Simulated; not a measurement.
# P4Tl2In4, PBE: a self-consistent calculation at fixed positions

Program: an electronic-structure code (development build), plane waves with its own PAW datasets. The cell is a crystal's, with a point defect. It was generated, and needn't be a real material.

## Input

Lengths are in Å, energies in eV and positions fractional. Keys for the starting density, mixing and convergence are left out.

```yaml
crystal:
  lattice:
    - [2.086028, 3.596759, -0.001361]
    - [-2.038286, 3.569195, -0.009726]
    - [0.036388, -0.027845, 18.0408]
  atoms:
    - { symbol: P, position: [0.006376, 0.027403, 0.502727] }
    - { symbol: Tl, position: [9.6e-05, 0.967817, 0.005516] }
    - { symbol: In, position: [0.654288, 0.648071, 0.324492] }
    - { symbol: In, position: [0.38424, 0.303377, 0.832621] }
    - { symbol: In, position: [0.680376, 0.63439, 0.1678] }
    - { symbol: In, position: [0.330438, 0.301885, 0.668847] }
    - { symbol: P, position: [0.291929, 0.313685, 0.393579] }
    - { symbol: Tl, position: [0.69621, 0.633426, 0.893089] }
    - { symbol: P, position: [0.327573, 0.35377, 0.109576] }
    - { symbol: P, position: [0.606775, 0.733675, 0.604971] }
kpoints:
  mp_grid: { grid: [5, 5, 1], shift: [0.5, 0.0, 0.0] }
magnetization:
  spin_polarized: false
scf:
  occupations: { method: fermi_dirac, width: 0.0762 }
  lower_state_search: "off"
hamiltonian:
  pseudopotentials: { kind: paw }
  xc: pbe
basis:
  ecutwfc: 420
```

## Result

- Free energy: -48298.0366 eV per cell, -4829.8037 eV per atom (its zero depends on the PAW datasets)
- Energy extrapolated to zero smearing: -48297.9893 eV per cell
- Valence electrons: 98
- k-points at the start of the run: 13
- Spin: not polarised

Electrons near each atom are the smooth valence density's integral over a sphere (radii in Å: P 1.39, Tl 1.40, In 1.40). The spheres may overlap, only waves up to 11 Å⁻¹ are summed, and the values aren't ionic charges.

| Atom | Electrons |
|---|---|
| P 1 | 3.77 |
| Tl 2 | 11.26 |
| In 3 | 11.44 |
| In 4 | 11.67 |
| In 5 | 11.52 |
| In 6 | 11.51 |
| P 7 | 4.22 |
| Tl 8 | 11.57 |
| P 9 | 4.46 |
| P 10 | 4.35 |

Long-wave Fourier components of the smooth valence density, as its integral over the cell times exp(-iG·r), in electrons:

| h k l | d, Å | Re | Im |
|---|---|---|---|
| 0 0 1 | 18.041 | 14.6 | 4.17 |
| 0 0 2 | 9.020 | -3.66 | 5.80 |
| 0 0 3 | 6.013 | 3.40 | 6.93 |
| 0 0 4 | 4.510 | -21.5 | 0.79 |
| 0 0 5 | 3.608 | -1.76 | -3.35 |
| 1 0 0 | 3.595 | -15.3 | 6.17 |
| 1 1 0 | 3.583 | -13.3 | -6.04 |
| 0 1 0 | 3.554 | -14.4 | 2.58 |
| 1 0 1 | 3.527 | 20.1 | 2.82 |
| 1 0 -1 | 3.524 | -12.1 | 10.1 |
| 1 1 -1 | 3.516 | 23.6 | 3.35 |
| 1 1 1 | 3.512 | -13.3 | -4.67 |
| 0 1 -1 | 3.490 | -17.3 | 2.50 |
| 0 1 1 | 3.483 | 18.7 | 7.40 |

This state isn't known to be the ground state.
